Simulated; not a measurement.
# VTm, PBE +U: a self-consistent calculation at fixed positions

Program: an electronic-structure code (development build), plane waves with its own PAW datasets. The cell is a known structure type with other elements put in, at an estimated volume. It was generated, and needn't be a real material.

## Input

Lengths are in Å, energies in eV and positions fractional. Keys for the starting density, mixing and convergence are left out.

```yaml
crystal:
  lattice:
    - [3.44935394, 0.0, 0.0]
    - [0.0, 3.44935394, 0.0]
    - [0.0, 0.0, 3.44935394]
  atoms:
    - { symbol: V, position: [0.5, 0.5, 0.5] }
    - { symbol: Tm, position: [0.0, 0.0, 0.0] }
kpoints:
  mp_grid: { grid: [5, 5, 5], shift: [0.0, 0.0, 0.0] }
magnetization:
  spin_polarized: true
scf:
  occupations: { method: fermi_dirac }
hamiltonian:
  pseudopotentials: { kind: paw }
  xc: pbe
  hubbard:
    projectors: all-electron-ortho-atomic
    sites: [{ species: V, l: d, u_eff: 6.07 }]
basis:
  ecutwfc: 420
```

## Result

- Free energy: -15819.5817 eV per cell, -7909.7909 eV per atom (its zero depends on the PAW datasets)
- Energy extrapolated to zero smearing: -15819.4777 eV per cell
- Valence electrons: 36
- k-points at the start of the run: 63 (the crystal's symmetry wasn't imposed)
- Spin: collinear
- Total spin moment of the cell: about 2.3 μB

Electrons near each atom are the smooth valence density's integral over a sphere (radii in Å: V 1.40, Tm 1.40). The spheres may overlap, only waves up to 11 Å⁻¹ are summed, and the values aren't ionic charges. The spin moments are the program's own, from other spheres that don't overlap.

| Atom | Electrons | Spin moment, μB |
|---|---|---|
| V 1 | 11.99 | 2.98 |
| Tm 2 | 21.06 | -1.30 |

Eigenvalues of the Hubbard occupation matrices (spin up; spin down):

- V 1 3d: 0.31 0.31 0.94 0.94 0.94; 0.02 0.02 0.02 0.06 0.06

Long-wave Fourier components of the smooth valence density, as its integral over the cell times exp(-iG·r), in electrons:

| h k l | d, Å | Re | Im |
|---|---|---|---|
| 0 0 1 | 3.449 | 7.81 | 0.00 |
| 0 1 0 | 3.449 | 7.81 | 0.00 |
| 1 0 0 | 3.449 | 7.81 | 0.00 |
| 0 1 1 | 2.439 | 20.7 | 0.00 |
| 0 1 -1 | 2.439 | 20.7 | 0.00 |
| 1 0 1 | 2.439 | 20.7 | 0.00 |
| 1 0 -1 | 2.439 | 20.7 | 0.00 |
| 1 1 0 | 2.439 | 20.7 | 0.00 |
| 1 -1 0 | 2.439 | 20.7 | 0.00 |
| 1 1 1 | 1.992 | 5.81 | 0.00 |
| 1 1 -1 | 1.992 | 5.81 | 0.00 |
| 1 -1 1 | 1.992 | 5.81 | 0.00 |
| 1 -1 -1 | 1.992 | 5.81 | 0.00 |
| 0 0 2 | 1.725 | 14.6 | 0.00 |

This state isn't known to be the ground state. An open f shell has many self-consistent states, and a run often ends in a higher one.
